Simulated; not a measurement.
# I4S4Te2Sb, r2SCAN: a self-consistent calculation at fixed positions

Program: an electronic-structure code (development build), plane waves with its own PAW datasets. The cell is a crystal's, with a point defect. It was generated, and needn't be a real material.

## Input

Lengths are in Å, energies in eV and positions fractional. Keys for the starting density, mixing and convergence are left out.

```yaml
crystal:
  lattice:
    - [6.861346, 4.059233, -0.069693]
    - [-2.183663, 3.880048, 0.007689]
    - [-2.325225, 1.232234, 10.286548]
  atoms:
    - { symbol: I, position: [0.183857, 0.414929, 0.197144] }
    - { symbol: I, position: [0.705999, 0.913195, 0.19794] }
    - { symbol: I, position: [0.289103, 0.113032, 0.813835] }
    - { symbol: I, position: [0.78852, 0.586538, 0.81908] }
    - { symbol: S, position: [0.104404, 0.638327, 0.643942] }
    - { symbol: S, position: [0.59513, 0.221231, 0.650664] }
    - { symbol: S, position: [0.409196, 0.748028, 0.37748] }
    - { symbol: S, position: [0.892836, 0.288639, 0.351699] }
    - { symbol: Te, position: [0.018222, 0.024947, 0.993497] }
    - { symbol: Te, position: [0.496714, 0.416154, 0.999822] }
    - { symbol: Sb, position: [0.807049, 0.652169, 0.534227] }
kpoints:
  mp_grid: { grid: [3, 4, 2], shift: [0.0, 0.5, 0.5] }
magnetization:
  spin_polarized: false
scf:
  occupations: { method: fermi_dirac }
  lower_state_search: "off"
hamiltonian:
  pseudopotentials: { kind: paw }
  xc: r2scan
basis:
  ecutwfc: 500
```

## Result

- Free energy: -54216.5679 eV per cell, -4928.7789 eV per atom (its zero depends on the PAW datasets)
- Energy extrapolated to zero smearing: -54216.3818 eV per cell
- Valence electrons: 139
- k-points at the start of the run: 12
- Spin: not polarised

Electrons near each atom are the smooth valence density's integral over a sphere (radii in Å: I 1.40, S 1.32, Te 1.40, Sb 1.40). The spheres may overlap, only waves up to 11 Å⁻¹ are summed, and the values aren't ionic charges.

| Atom | Electrons |
|---|---|
| I 1 | 14.85 |
| I 2 | 14.90 |
| I 3 | 14.92 |
| I 4 | 14.95 |
| S 5 | 5.13 |
| S 6 | 4.99 |
| S 7 | 4.86 |
| S 8 | 5.02 |
| Te 9 | 13.86 |
| Te 10 | 13.87 |
| Sb 11 | 12.81 |

Long-wave Fourier components of the smooth valence density, as its integral over the cell times exp(-iG·r), in electrons:

| h k l | d, Å | Re | Im |
|---|---|---|---|
| 0 0 1 | 10.270 | 25.6 | 3.12 |
| 1 0 0 | 7.886 | 6.07 | 11.6 |
| 1 0 -1 | 6.747 | -2.19 | -12.0 |
| 1 0 1 | 5.856 | -3.94 | -13.1 |
| 0 0 2 | 5.135 | -7.27 | -0.23 |
| 1 0 -2 | 4.622 | -2.15 | 9.11 |
| 0 1 1 | 4.354 | 9.00 | -19.8 |
| 0 1 0 | 4.347 | -9.17 | -1.14 |
| 1 0 2 | 4.042 | 5.10 | 4.70 |
| 2 0 0 | 3.943 | -21.0 | 0.73 |
| 1 1 0 | 3.894 | -21.9 | 0.59 |
| 2 0 -1 | 3.874 | 27.7 | -6.24 |
| 1 -1 -1 | 3.827 | -23.8 | -3.69 |
| 1 1 1 | 3.796 | 32.1 | 1.57 |

This state isn't known to be the ground state.
